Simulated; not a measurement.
# Ce4P8, PBE +U: a self-consistent calculation at fixed positions

Program: an electronic-structure code (development build), plane waves with its own PAW datasets. The cell is a known structure type with other elements put in, at an estimated volume. It was generated, and needn't be a real material.

## Input

Lengths are in Å, energies in eV and positions fractional. Keys for the starting density, mixing and convergence are left out.

```yaml
crystal:
  lattice:
    - [6.270916, 0.0, 0.0]
    - [0.0, 6.270916, 0.0]
    - [0.0, 0.0, 6.270916]
  atoms:
    - { symbol: Ce, position: [0.0, 0.0, 0.0] }
    - { symbol: Ce, position: [0.5, 0.0, 0.5] }
    - { symbol: Ce, position: [0.5, 0.5, 0.0] }
    - { symbol: Ce, position: [0.0, 0.5, 0.5] }
    - { symbol: P, position: [0.3842, 0.3842, 0.3842] }
    - { symbol: P, position: [0.1158, 0.6158, 0.8842] }
    - { symbol: P, position: [0.8842, 0.1158, 0.6158] }
    - { symbol: P, position: [0.6158, 0.8842, 0.1158] }
    - { symbol: P, position: [0.6158, 0.6158, 0.6158] }
    - { symbol: P, position: [0.8842, 0.3842, 0.1158] }
    - { symbol: P, position: [0.1158, 0.8842, 0.3842] }
    - { symbol: P, position: [0.3842, 0.1158, 0.8842] }
kpoints:
  mp_grid: { grid: [3, 3, 3], shift: [0.5, 0.5, 0.5] }
magnetization:
  spin_polarized: false
scf:
  occupations: { method: methfessel_paxton, width: 0.0123 }
hamiltonian:
  pseudopotentials: { kind: paw }
  xc: pbe
  hubbard:
    projectors: all-electron-ortho-atomic
    sites: [{ species: Ce, l: f, u: 4.37, j: 0.44 }]
basis:
  ecutwfc: 420
```

## Result

- Free energy: -32344.5446 eV per cell, -2695.3787 eV per atom (its zero depends on the PAW datasets)
- Energy extrapolated to zero smearing: -32344.5446 eV per cell
- Valence electrons: 88
- k-points at the start of the run: 4
- Spin: not polarised

Electrons near each atom are the smooth valence density's integral over a sphere (radii in Å: Ce 1.40, P 1.39). The spheres may overlap, only waves up to 11 Å⁻¹ are summed, and the values aren't ionic charges.

| Atom | Electrons |
|---|---|
| Ce 1 | 9.61 |
| Ce 2 | 9.61 |
| Ce 3 | 9.61 |
| Ce 4 | 9.61 |
| P 5 | 4.67 |
| P 6 | 4.67 |
| P 7 | 4.67 |
| P 8 | 4.67 |
| P 9 | 4.67 |
| P 10 | 4.67 |
| P 11 | 4.67 |
| P 12 | 4.67 |

Eigenvalues of the Hubbard occupation matrices (for one spin):

- Ce 1 4f: 0.00 0.02 0.03 0.03 0.11 0.11 0.17
- Ce 2 4f: 0.00 0.02 0.03 0.03 0.11 0.11 0.17
- Ce 3 4f: 0.00 0.02 0.03 0.03 0.11 0.11 0.17
- Ce 4 4f: 0.00 0.02 0.03 0.03 0.11 0.11 0.17

Long-wave Fourier components of the smooth valence density, as its integral over the cell times exp(-iG·r), in electrons:

| h k l | d, Å | Re | Im |
|---|---|---|---|
| 1 1 1 | 3.620 | 15.7 | 0.00 |
| 1 1 -1 | 3.620 | 15.7 | 0.00 |
| 1 -1 1 | 3.620 | 15.7 | 0.00 |
| 1 -1 -1 | 3.620 | 15.7 | 0.00 |
| 0 0 2 | 3.135 | 21.1 | 0.00 |
| 0 2 0 | 3.135 | 21.1 | 0.00 |
| 2 0 0 | 3.135 | 21.1 | 0.00 |
| 0 2 1 | 2.804 | 8.25 | 0.00 |
| 0 2 -1 | 2.804 | -8.25 | 0.00 |
| 1 0 2 | 2.804 | 8.25 | 0.00 |
| 1 0 -2 | 2.804 | -8.25 | 0.00 |
| 2 1 0 | 2.804 | 8.25 | 0.00 |
| 2 -1 0 | 2.804 | -8.25 | 0.00 |
| 1 1 2 | 2.560 | -4.73 | 0.00 |

This state isn't known to be the ground state.
